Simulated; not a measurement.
# Zn4Se2O10, PBE: a self-consistent calculation at fixed positions

Program: an electronic-structure code (development build), plane waves with its own PAW datasets. The cell is a known structure type with other elements put in, then strained and with its atoms displaced. It was generated, and needn't be a real material.

## Input

Lengths are in Å, energies in eV and positions fractional. Keys for the starting density, mixing and convergence are left out.

```yaml
crystal:
  lattice:
    - [5.705776, 0.118576, 0.013391]
    - [1.632696, 6.511513, 0.026227]
    - [-0.238145, -1.393002, 5.296872]
  atoms:
    - { symbol: Zn, position: [0.752949, 0.506164, 0.403384] }
    - { symbol: Zn, position: [0.227797, 0.515374, 0.612324] }
    - { symbol: Zn, position: [0.267118, 0.175136, 0.009334] }
    - { symbol: Zn, position: [0.715125, 0.839766, 0.007155] }
    - { symbol: Se, position: [0.73059, 0.287354, 0.864685] }
    - { symbol: Se, position: [0.257191, 0.720962, 0.16303] }
    - { symbol: O, position: [0.014244, 0.167226, 0.787991] }
    - { symbol: O, position: [0.007745, 0.842085, 0.248602] }
    - { symbol: O, position: [0.634198, 0.127519, 0.984953] }
    - { symbol: O, position: [0.382059, 0.863227, 0.064521] }
    - { symbol: O, position: [0.638251, 0.332581, 0.580583] }
    - { symbol: O, position: [0.385839, 0.690139, 0.380884] }
    - { symbol: O, position: [0.194348, 0.510222, 0.950545] }
    - { symbol: O, position: [0.748485, 0.487433, 0.041307] }
    - { symbol: O, position: [0.100905, 0.34474, 0.375444] }
    - { symbol: O, position: [0.891529, 0.698442, 0.614726] }
kpoints:
  mp_grid: { grid: [3, 3, 4], shift: [0.5, 0.5, 0.0] }
magnetization:
  spin_polarized: false
scf:
  occupations: { method: fermi_dirac }
  lower_state_search: "off"
hamiltonian:
  pseudopotentials: { kind: paw }
  xc: pbe
basis:
  ecutwfc: 420
```

## Result

- Free energy: -29869.3895 eV per cell, -1866.8368 eV per atom (its zero depends on the PAW datasets)
- Energy extrapolated to zero smearing: -29869.3769 eV per cell
- Valence electrons: 140
- k-points at the start of the run: 19
- Spin: not polarised

Electrons near each atom are the smooth valence density's integral over a sphere (radii in Å: Zn 1.40, Se 1.40, O 0.95). The spheres may overlap, only waves up to 11 Å⁻¹ are summed, and the values aren't ionic charges.

| Atom | Electrons |
|---|---|
| Zn 1 | 12.18 |
| Zn 2 | 12.17 |
| Zn 3 | 11.60 |
| Zn 4 | 11.58 |
| Se 5 | 19.22 |
| Se 6 | 20.79 |
| O 7 | 5.89 |
| O 8 | 6.12 |
| O 9 | 5.92 |
| O 10 | 6.06 |
| O 11 | 5.77 |
| O 12 | 6.31 |
| O 13 | 5.80 |
| O 14 | 6.15 |
| O 15 | 5.70 |
| O 16 | 5.64 |

Long-wave Fourier components of the smooth valence density, as its integral over the cell times exp(-iG·r), in electrons:

| h k l | d, Å | Re | Im |
|---|---|---|---|
| 0 1 0 | 6.270 | -24.3 | 2.10 |
| 1 0 0 | 5.504 | 2.68 | 0.54 |
| 0 0 1 | 5.302 | 25.2 | -4.50 |
| 1 1 0 | 4.803 | 11.1 | -0.98 |
| 0 1 -1 | 4.665 | -2.52 | -2.58 |
| 1 1 -1 | 3.911 | 7.32 | 1.29 |
| 1 0 1 | 3.861 | -25.0 | 2.99 |
| 1 0 -1 | 3.778 | 5.55 | -2.07 |
| 1 -1 0 | 3.688 | -18.2 | 0.32 |
| 0 1 1 | 3.626 | 51.4 | -6.17 |
| 1 1 1 | 3.288 | -13.6 | -2.21 |
| 1 -1 1 | 3.287 | -11.0 | 4.31 |
| 0 2 0 | 3.135 | -18.6 | 2.24 |
| 1 2 0 | 3.092 | -17.6 | 1.47 |

This state isn't known to be the ground state.
